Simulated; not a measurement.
# Pt3Pb, PBE: a self-consistent calculation at fixed positions

Program: an electronic-structure code (development build), plane waves with its own PAW datasets. The cell matches entry 1538799 of the Crystallography Open Database, at 0.987 times its volume per atom.

## Input

Lengths are in Å, energies in eV and positions fractional. Keys for the starting density, mixing and convergence are left out.

```yaml
crystal:
  lattice:
    - [4.027797, 0.0, 0.0]
    - [0.0, 4.027797, 0.0]
    - [0.0, 0.0, 4.027797]
  atoms:
    - { symbol: Pt, position: [0.0, 0.5, 0.5] }
    - { symbol: Pt, position: [0.5, 0.0, 0.5] }
    - { symbol: Pt, position: [0.5, 0.5, 0.0] }
    - { symbol: Pb, position: [0.0, 0.0, 0.0] }
kpoints:
  mp_grid: { grid: [5, 5, 5], shift: [0.5, 0.5, 0.5] }
magnetization:
  spin_polarized: false
scf:
  occupations: { method: fermi_dirac }
  lower_state_search: "off"
hamiltonian:
  pseudopotentials: { kind: paw }
  xc: pbe
basis:
  ecutwfc: 420
```

## Result

- Free energy: -49475.5285 eV per cell, -12368.8821 eV per atom (its zero depends on the PAW datasets)
- Energy extrapolated to zero smearing: -49475.5096 eV per cell
- Valence electrons: 68
- k-points at the start of the run: 10
- Spin: not polarised

Electrons near each atom are the smooth valence density's integral over a sphere (radii in Å: Pt 1.40, Pb 1.40). The spheres may overlap, only waves up to 11 Å⁻¹ are summed, and the values aren't ionic charges.

| Atom | Electrons |
|---|---|
| Pt 1 | 17.08 |
| Pt 2 | 17.08 |
| Pt 3 | 17.08 |
| Pb 4 | 12.25 |

Long-wave Fourier components of the smooth valence density, as its integral over the cell times exp(-iG·r), in electrons:

| h k l | d, Å | Re | Im |
|---|---|---|---|
| 0 0 1 | 4.028 | -3.91 | 0.00 |
| 0 1 0 | 4.028 | -3.91 | 0.00 |
| 1 0 0 | 4.028 | -3.91 | 0.00 |
| 0 1 1 | 2.848 | -3.28 | 0.00 |
| 0 1 -1 | 2.848 | -3.28 | 0.00 |
| 1 0 1 | 2.848 | -3.28 | 0.00 |
| 1 0 -1 | 2.848 | -3.28 | 0.00 |
| 1 1 0 | 2.848 | -3.28 | 0.00 |
| 1 -1 0 | 2.848 | -3.28 | 0.00 |
| 1 1 1 | 2.325 | 29.7 | 0.00 |
| 1 1 -1 | 2.325 | 29.7 | 0.00 |
| 1 -1 1 | 2.325 | 29.7 | 0.00 |
| 1 -1 -1 | 2.325 | 29.7 | 0.00 |
| 0 0 2 | 2.014 | 23.7 | 0.00 |

This state isn't known to be the ground state.
